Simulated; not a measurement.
# Y4F4S4, r2SCAN: a self-consistent calculation at fixed positions

Program: an electronic-structure code (development build), plane waves with its own PAW datasets. The cell is strained, with displaced atoms. It was generated, and needn't be a real material.

## Input

Lengths are in Å, energies in eV and positions fractional. Keys for the starting density, mixing and convergence are left out.

```yaml
crystal:
  lattice:
    - [4.055474, 8.5e-05, -0.000162]
    - [-2.027664, 3.51202, 0.00018]
    - [-0.000664, 0.00047, 16.666366]
  atoms:
    - { symbol: "Y", position: [0.041281, 0.010889, 0.004111] }
    - { symbol: "Y", position: [0.990901, 0.988492, 0.504781] }
    - { symbol: F, position: [0.016506, 0.992507, 0.252194] }
    - { symbol: F, position: [0.998666, 0.969005, 0.758915] }
    - { symbol: "Y", position: [0.31995, 0.6698, 0.244855] }
    - { symbol: "Y", position: [0.663169, 0.317862, 0.744582] }
    - { symbol: F, position: [0.310777, 0.661482, 0.745575] }
    - { symbol: F, position: [0.693382, 0.329379, 0.247017] }
    - { symbol: S, position: [0.352742, 0.673789, 0.08385] }
    - { symbol: S, position: [0.661496, 0.320739, 0.592222] }
    - { symbol: S, position: [0.330481, 0.667463, 0.41755] }
    - { symbol: S, position: [0.666369, 0.329625, 0.912547] }
kpoints:
  mp_grid: { grid: [5, 5, 1], shift: [0.0, 0.0, 0.5] }
magnetization:
  spin_polarized: false
scf:
  occupations: { method: fermi_dirac, width: 0.0124 }
  lower_state_search: "off"
hamiltonian:
  pseudopotentials: { kind: paw }
  xc: r2scan
basis:
  ecutwfc: 500
```

## Result

- Free energy: -22328.8471 eV per cell, -1860.7373 eV per atom (its zero depends on the PAW datasets)
- Energy extrapolated to zero smearing: -22328.8471 eV per cell
- Valence electrons: 96
- k-points at the start of the run: 13
- Spin: not polarised

Electrons near each atom are the smooth valence density's integral over a sphere (radii in Å: Y 1.40, F 0.96, S 1.32). The spheres may overlap, only waves up to 11 Å⁻¹ are summed, and the values aren't ionic charges.

| Atom | Electrons |
|---|---|
| Y 1 | 8.80 |
| Y 2 | 8.76 |
| F 3 | 6.78 |
| F 4 | 6.78 |
| Y 5 | 8.76 |
| Y 6 | 8.78 |
| F 7 | 6.78 |
| F 8 | 6.79 |
| S 9 | 5.52 |
| S 10 | 5.51 |
| S 11 | 5.43 |
| S 12 | 5.42 |

Long-wave Fourier components of the smooth valence density, as its integral over the cell times exp(-iG·r), in electrons:

| h k l | d, Å | Re | Im |
|---|---|---|---|
| 0 0 1 | 16.666 | 0.30 | 0.48 |
| 0 0 2 | 8.333 | -17.0 | -2.13 |
| 0 0 3 | 5.556 | -0.30 | 0.11 |
| 0 0 4 | 4.167 | 43.3 | 0.16 |
| 1 0 0 | 3.512 | 6.51 | -1.90 |
| 0 1 0 | 3.512 | 6.06 | 0.98 |
| 1 -1 0 | 3.512 | 2.42 | -2.85 |
| 1 0 -1 | 3.437 | 5.82 | -0.97 |
| 1 0 1 | 3.437 | -6.17 | -2.35 |
| 1 -1 -1 | 3.437 | -6.16 | -1.14 |
| 0 1 1 | 3.437 | 5.85 | -0.58 |
| 0 1 -1 | 3.437 | -5.41 | -0.58 |
| 1 -1 1 | 3.437 | 7.09 | -0.71 |
| 0 0 5 | 3.333 | 0.98 | -1.34 |

This state isn't known to be the ground state.
